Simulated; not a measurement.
# CuO6TeBa2, r2SCAN: a self-consistent calculation at fixed positions

Program: an electronic-structure code (development build), plane waves with its own PAW datasets. The cell is strained, with displaced atoms. It was generated, and needn't be a real material.

## Input

Lengths are in Å, energies in eV and positions fractional. Keys for the starting density, mixing and convergence are left out.

```yaml
crystal:
  lattice:
    - [-0.016026, 5.552335, 0.199459]
    - [5.326512, -0.016026, -0.141138]
    - [2.764342, 2.613973, -4.308695]
  atoms:
    - { symbol: Cu, position: [0.013155, 0.017117, 0.983793] }
    - { symbol: O, position: [0.223818, 0.215423, 0.047306] }
    - { symbol: O, position: [0.242486, 0.791, 0.036413] }
    - { symbol: O, position: [0.742828, 0.762857, 0.992773] }
    - { symbol: O, position: [0.75344, 0.264228, 0.000765] }
    - { symbol: Te, position: [0.532729, 0.54415, 0.956878] }
    - { symbol: O, position: [0.267075, 0.285991, 0.431546] }
    - { symbol: O, position: [0.737461, 0.730925, 0.547701] }
    - { symbol: Ba, position: [0.731547, 0.18408, 0.548398] }
    - { symbol: Ba, position: [0.275895, 0.777403, 0.468978] }
kpoints:
  mp_grid: { grid: [4, 4, 4], shift: [0.0, 0.0, 0.0] }
magnetization:
  spin_polarized: false
scf:
  occupations: { method: tetrahedron }
  lower_state_search: "off"
hamiltonian:
  pseudopotentials: { kind: paw }
  xc: r2scan
basis:
  ecutwfc: 500
```

## Result

- Free energy: -28966.7471 eV per cell, -2896.6747 eV per atom (its zero depends on the PAW datasets)
- Valence electrons: 91
- k-points at the start of the run: 36
- Spin: not polarised

Electrons near each atom are the smooth valence density's integral over a sphere (radii in Å: Cu 1.40, O 0.95, Te 1.40, Ba 1.40). The spheres may overlap, only waves up to 11 Å⁻¹ are summed, and the values aren't ionic charges.

| Atom | Electrons |
|---|---|
| Cu 1 | 19.50 |
| O 2 | 5.72 |
| O 3 | 5.75 |
| O 4 | 5.92 |
| O 5 | 5.80 |
| Te 6 | 15.45 |
| O 7 | 5.69 |
| O 8 | 5.89 |
| Ba 9 | 7.54 |
| Ba 10 | 7.47 |

Long-wave Fourier components of the smooth valence density, as its integral over the cell times exp(-iG·r), in electrons:

| h k l | d, Å | Re | Im |
|---|---|---|---|
| 1 0 0 | 4.825 | 2.94 | 1.15 |
| 0 1 1 | 4.640 | 3.72 | -0.62 |
| 1 0 1 | 4.522 | -1.60 | -0.33 |
| 0 1 0 | 4.432 | 8.96 | 1.79 |
| 0 0 1 | 4.325 | 27.4 | 2.16 |
| 1 -1 0 | 3.844 | 27.2 | 1.53 |
| 1 1 1 | 3.832 | 26.2 | -7.37 |
| 1 -1 -1 | 3.005 | 21.9 | -4.50 |
| 1 1 0 | 2.886 | 19.1 | -8.55 |
| 1 1 2 | 2.851 | 20.3 | -2.39 |
| 2 0 1 | 2.771 | 19.6 | -2.34 |
| 1 -1 1 | 2.757 | 19.0 | 1.47 |
| 0 2 1 | 2.661 | 19.3 | 0.23 |
| 1 0 -1 | 2.636 | 14.7 | 1.68 |

This state isn't known to be the ground state.
